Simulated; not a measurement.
# BaMg2Li2Si2, r2SCAN: a self-consistent calculation at fixed positions

Program: an electronic-structure code (development build), plane waves with its own PAW datasets. The cell is strained, with displaced atoms. It was generated, and needn't be a real material.

## Input

Lengths are in Å, energies in eV and positions fractional. Keys for the starting density, mixing and convergence are left out.

```yaml
crystal:
  lattice:
    - [2.317237, 4.007598, 0.001298]
    - [-2.311134, 4.004074, 0.003963]
    - [-2.318223, 1.339275, 8.78004]
  atoms:
    - { symbol: Ba, position: [0.014498, 0.941502, 0.997271] }
    - { symbol: Mg, position: [0.857626, 0.246467, 0.58091] }
    - { symbol: Mg, position: [0.174867, 0.74106, 0.412852] }
    - { symbol: Li, position: [0.351103, 0.144743, 0.29798] }
    - { symbol: Li, position: [0.538684, 0.891082, 0.682626] }
    - { symbol: Si, position: [0.82999, 0.425905, 0.273181] }
    - { symbol: Si, position: [0.240387, 0.464859, 0.723675] }
kpoints:
  mp_grid: { grid: [5, 5, 2], shift: [0.5, 0.5, 0.0] }
magnetization:
  spin_polarized: false
scf:
  occupations: { method: fermi_dirac }
  lower_state_search: "off"
hamiltonian:
  pseudopotentials: { kind: paw }
  xc: r2scan
basis:
  ecutwfc: 500
```

## Result

- Free energy: -11507.0377 eV per cell, -1643.8625 eV per atom (its zero depends on the PAW datasets)
- Energy extrapolated to zero smearing: -11507.0259 eV per cell
- Valence electrons: 44
- k-points at the start of the run: 26
- Spin: not polarised

Electrons near each atom are the smooth valence density's integral over a sphere (radii in Å: Ba 1.40, Mg 1.40, Li 1.40, Si 1.40). The spheres may overlap, only waves up to 11 Å⁻¹ are summed, and the values aren't ionic charges.

| Atom | Electrons |
|---|---|
| Ba 1 | 7.34 |
| Mg 2 | 8.93 |
| Mg 3 | 8.96 |
| Li 4 | 3.02 |
| Li 5 | 2.78 |
| Si 6 | 3.26 |
| Si 7 | 3.17 |

Long-wave Fourier components of the smooth valence density, as its integral over the cell times exp(-iG·r), in electrons:

| h k l | d, Å | Re | Im |
|---|---|---|---|
| 0 0 1 | 8.778 | -10.8 | -0.30 |
| 0 0 2 | 4.389 | 5.72 | 0.02 |
| 1 0 0 | 3.964 | 11.6 | -2.86 |
| 0 1 1 | 3.961 | 9.16 | 2.71 |
| 1 1 0 | 3.959 | 13.4 | -0.49 |
| 1 0 -1 | 3.837 | 3.66 | 1.51 |
| 1 1 1 | 3.834 | -3.69 | 1.91 |
| 0 1 0 | 3.830 | 3.54 | 0.05 |
| 1 0 1 | 3.424 | -7.15 | -0.23 |
| 0 1 2 | 3.424 | -6.50 | 1.74 |
| 1 1 -1 | 3.420 | -7.05 | 2.79 |
| 1 0 -2 | 3.191 | -1.92 | 0.67 |
| 1 1 2 | 3.190 | 5.85 | 2.18 |
| 0 1 -1 | 3.185 | -1.28 | 1.12 |

This state isn't known to be the ground state.
